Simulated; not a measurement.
# ITe, a composed functional: a self-consistent calculation at fixed positions

Program: an electronic-structure code (development build), plane waves with its own PAW datasets. The cell is a known structure type with other elements put in, then strained and with its atoms displaced. It was generated, and needn't be a real material.

## Input

Lengths are in Å, energies in eV and positions fractional. Keys for the starting density, mixing and convergence are left out.

```yaml
crystal:
  lattice:
    - [0.009436, 3.27774, 3.277201]
    - [3.276998, 0.002255, 3.284381]
    - [3.275783, 3.283706, 0.00347]
  atoms:
    - { symbol: I, position: [0.029177, 0.081136, 0.086681] }
    - { symbol: Te, position: [0.53816, 0.590637, 0.428341] }
kpoints:
  mp_grid: { grid: [5, 5, 5], shift: [0.5, 0.5, 0.5] }
magnetization:
  spin_polarized: false
scf:
  occupations: { method: fermi_dirac }
  lower_state_search: "off"
hamiltonian:
  pseudopotentials: { kind: paw }
  xc: { exchange: r2scan, correlation: pbe }
basis:
  ecutwfc: 500
```

## Result

- Free energy: -14520.3430 eV per cell, -7260.1715 eV per atom (its zero depends on the PAW datasets)
- Energy extrapolated to zero smearing: -14520.3200 eV per cell
- Valence electrons: 33
- k-points at the start of the run: 63
- Spin: not polarised

Electrons near each atom are the smooth valence density's integral over a sphere (radii in Å: I 1.40, Te 1.40). The spheres may overlap, only waves up to 11 Å⁻¹ are summed, and the values aren't ionic charges.

| Atom | Electrons |
|---|---|
| I 1 | 15.03 |
| Te 2 | 14.02 |

Long-wave Fourier components of the smooth valence density, as its integral over the cell times exp(-iG·r), in electrons:

| h k l | d, Å | Re | Im |
|---|---|---|---|
| 1 1 1 | 3.789 | -6.51 | -7.38 |
| 0 1 0 | 3.786 | 1.01 | 0.19 |
| 0 0 1 | 3.784 | 0.21 | -11.0 |
| 1 0 0 | 3.775 | 0.88 | 0.47 |
| 1 0 1 | 3.280 | 17.9 | -5.08 |
| 1 1 0 | 3.279 | 15.2 | -14.1 |
| 0 1 1 | 3.272 | 15.3 | -10.6 |
| 0 1 -1 | 2.320 | 11.5 | -5.82 |
| 1 2 1 | 2.320 | 2.93 | -13.4 |
| 1 1 2 | 2.319 | 5.43 | -6.84 |
| 2 1 1 | 2.317 | 7.07 | -11.7 |
| 1 -1 0 | 2.313 | 14.4 | 4.89 |
| 1 0 -1 | 2.312 | 12.7 | -1.80 |
| 1 2 0 | 1.979 | 1.17 | -0.19 |

This state isn't known to be the ground state.
